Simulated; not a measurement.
# O8As2Re2, a composed functional: a self-consistent calculation at fixed positions

Program: an electronic-structure code (development build), plane waves with its own PAW datasets. The cell is a known structure type with other elements put in, at an estimated volume. It was generated, and needn't be a real material.

## Input

Lengths are in Å, energies in eV and positions fractional. Keys for the starting density, mixing and convergence are left out.

```yaml
crystal:
  lattice:
    - [4.949535, 3.016377, 0.0]
    - [4.949535, -3.016377, 0.0]
    - [0.169596, 0.0, -4.880886]
  atoms:
    - { symbol: O, position: [0.1249, 0.1249, 0.218] }
    - { symbol: O, position: [0.8751, 0.8751, 0.782] }
    - { symbol: As, position: [0.253, 0.253, 0.495] }
    - { symbol: As, position: [0.747, 0.747, 0.505] }
    - { symbol: O, position: [0.3786, 0.918, 0.7067] }
    - { symbol: O, position: [0.082, 0.6214, 0.2933] }
    - { symbol: O, position: [0.6214, 0.082, 0.2933] }
    - { symbol: O, position: [0.918, 0.3786, 0.7067] }
    - { symbol: O, position: [0.4104, 0.4104, 0.755] }
    - { symbol: O, position: [0.5896, 0.5896, 0.245] }
    - { symbol: Re, position: [0.7737, 0.2263, 0.0] }
    - { symbol: Re, position: [0.2263, 0.7737, 0.0] }
kpoints:
  mp_grid: { grid: [4, 4, 4], shift: [0.0, 0.0, 0.5] }
magnetization:
  spin_polarized: false
scf:
  occupations: { method: fermi_dirac }
  lower_state_search: "off"
hamiltonian:
  pseudopotentials: { kind: paw }
  xc: { exchange: { rpbe: 0.45, pbe: 0.55 }, correlation: vwn5 }
basis:
  ecutwfc: 420
```

## Result

- Free energy: -36316.9794 eV per cell, -3026.4149 eV per atom (its zero depends on the PAW datasets)
- Energy extrapolated to zero smearing: -36316.8530 eV per cell
- Valence electrons: 108
- k-points at the start of the run: 20
- Spin: not polarised

Electrons near each atom are the smooth valence density's integral over a sphere (radii in Å: O 0.95, As 1.40, Re 1.40). The spheres may overlap, only waves up to 11 Å⁻¹ are summed, and the values aren't ionic charges.

| Atom | Electrons |
|---|---|
| O 1 | 5.72 |
| O 2 | 5.72 |
| As 3 | 14.47 |
| As 4 | 14.47 |
| O 5 | 5.71 |
| O 6 | 5.71 |
| O 7 | 5.71 |
| O 8 | 5.71 |
| O 9 | 5.62 |
| O 10 | 5.62 |
| Re 11 | 13.51 |
| Re 12 | 13.51 |

Long-wave Fourier components of the smooth valence density, as its integral over the cell times exp(-iG·r), in electrons:

| h k l | d, Å | Re | Im |
|---|---|---|---|
| 1 0 0 | 5.151 | 3.09 | 0.00 |
| 0 1 0 | 5.151 | 3.09 | 0.00 |
| 1 1 0 | 4.947 | -3.28 | 0.00 |
| 0 0 1 | 4.881 | -5.09 | 0.00 |
| 0 1 1 | 3.575 | 3.72 | 0.00 |
| 1 0 1 | 3.575 | 3.72 | 0.00 |
| 1 1 1 | 3.536 | 41.4 | 0.00 |
| 1 0 -1 | 3.511 | 4.34 | 0.00 |
| 0 1 -1 | 3.511 | 4.34 | 0.00 |
| 1 1 -1 | 3.416 | 41.1 | 0.00 |
| 1 -1 0 | 3.016 | 5.05 | 0.00 |
| 2 1 0 | 2.894 | -3.63 | 0.00 |
| 1 2 0 | 2.894 | -3.63 | 0.00 |
| 2 0 0 | 2.575 | -22.7 | 0.00 |

This state isn't known to be the ground state.
